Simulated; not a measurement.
# Pd2LaAl3, PBE: a self-consistent calculation at fixed positions

Program: an electronic-structure code (development build), plane waves with its own PAW datasets. The cell is strained, with displaced atoms. It was generated, and needn't be a real material.

## Input

Lengths are in Å, energies in eV and positions fractional. Keys for the starting density, mixing and convergence are left out.

```yaml
crystal:
  lattice:
    - [5.443049, 0.007458, -0.013544]
    - [-2.715065, 4.723032, 0.01434]
    - [-0.010393, 0.006706, 4.189053]
  atoms:
    - { symbol: Pd, position: [0.330232, 0.693086, 0.021838], spin: 1, spin_axis: [-0.57657, -0.6381, -0.5103] }
    - { symbol: Pd, position: [0.66341, 0.327089, 0.938028], spin: 1, spin_axis: [-0.74432, 0.14375, 0.65217] }
    - { symbol: La, position: [0.023389, 0.066615, 0.001088] }
    - { symbol: Al, position: [0.493641, 0.984796, 0.472877] }
    - { symbol: Al, position: [0.44965, 0.479463, 0.504585] }
    - { symbol: Al, position: [0.937035, 0.449716, 0.465046] }
kpoints:
  mp_grid: { grid: [4, 4, 4], shift: [0.5, 0.5, 0.5] }
magnetization:
  noncollinear: true
  spin_orbit: false
scf:
  occupations: { method: fermi_dirac }
hamiltonian:
  pseudopotentials: { kind: paw }
  xc: pbe
basis:
  ecutwfc: 420
```

## Result

- Free energy: -21812.1454 eV per cell, -3635.3576 eV per atom (its zero depends on the PAW datasets)
- Energy extrapolated to zero smearing: -21812.1026 eV per cell
- Valence electrons: 56
- k-points at the start of the run: 32
- Spin: spinor wavefunctions, with every site's spin moment under 0.01 μB

Electrons near each atom are the smooth valence density's integral over a sphere (radii in Å: Pd 1.40, La 1.40, Al 1.40). The spheres may overlap, only waves up to 11 Å⁻¹ are summed, and the values aren't ionic charges.

| Atom | Electrons |
|---|---|
| Pd 1 | 17.53 |
| Pd 2 | 17.59 |
| La 3 | 8.31 |
| Al 4 | 2.47 |
| Al 5 | 2.34 |
| Al 6 | 2.46 |

Long-wave Fourier components of the smooth valence density, as the integral over the cell of the density times exp(-iG·r), in electrons:

| h k l | d, Å | Re | Im |
|---|---|---|---|
| 0 1 0 | 4.727 | -7.27 | -2.70 |
| 1 0 0 | 4.723 | -9.63 | -1.27 |
| 1 -1 0 | 4.711 | -12.3 | 0.74 |
| 0 0 1 | 4.189 | 29.7 | 2.94 |
| 0 1 1 | 3.140 | 0.73 | -1.73 |
| 1 -1 -1 | 3.140 | -14.0 | 1.59 |
| 1 0 -1 | 3.138 | -1.28 | 0.07 |
| 0 1 -1 | 3.130 | -10.5 | 1.45 |
| 1 0 1 | 3.130 | -12.0 | -3.20 |
| 1 -1 1 | 3.121 | -3.57 | -0.50 |
| 1 1 0 | 2.730 | 23.8 | -2.86 |
| 1 -2 0 | 2.724 | 22.9 | 5.10 |
| 2 -1 0 | 2.721 | 24.2 | 2.25 |
| 0 2 0 | 2.363 | -10.5 | -0.17 |

This state isn't known to be the ground state.
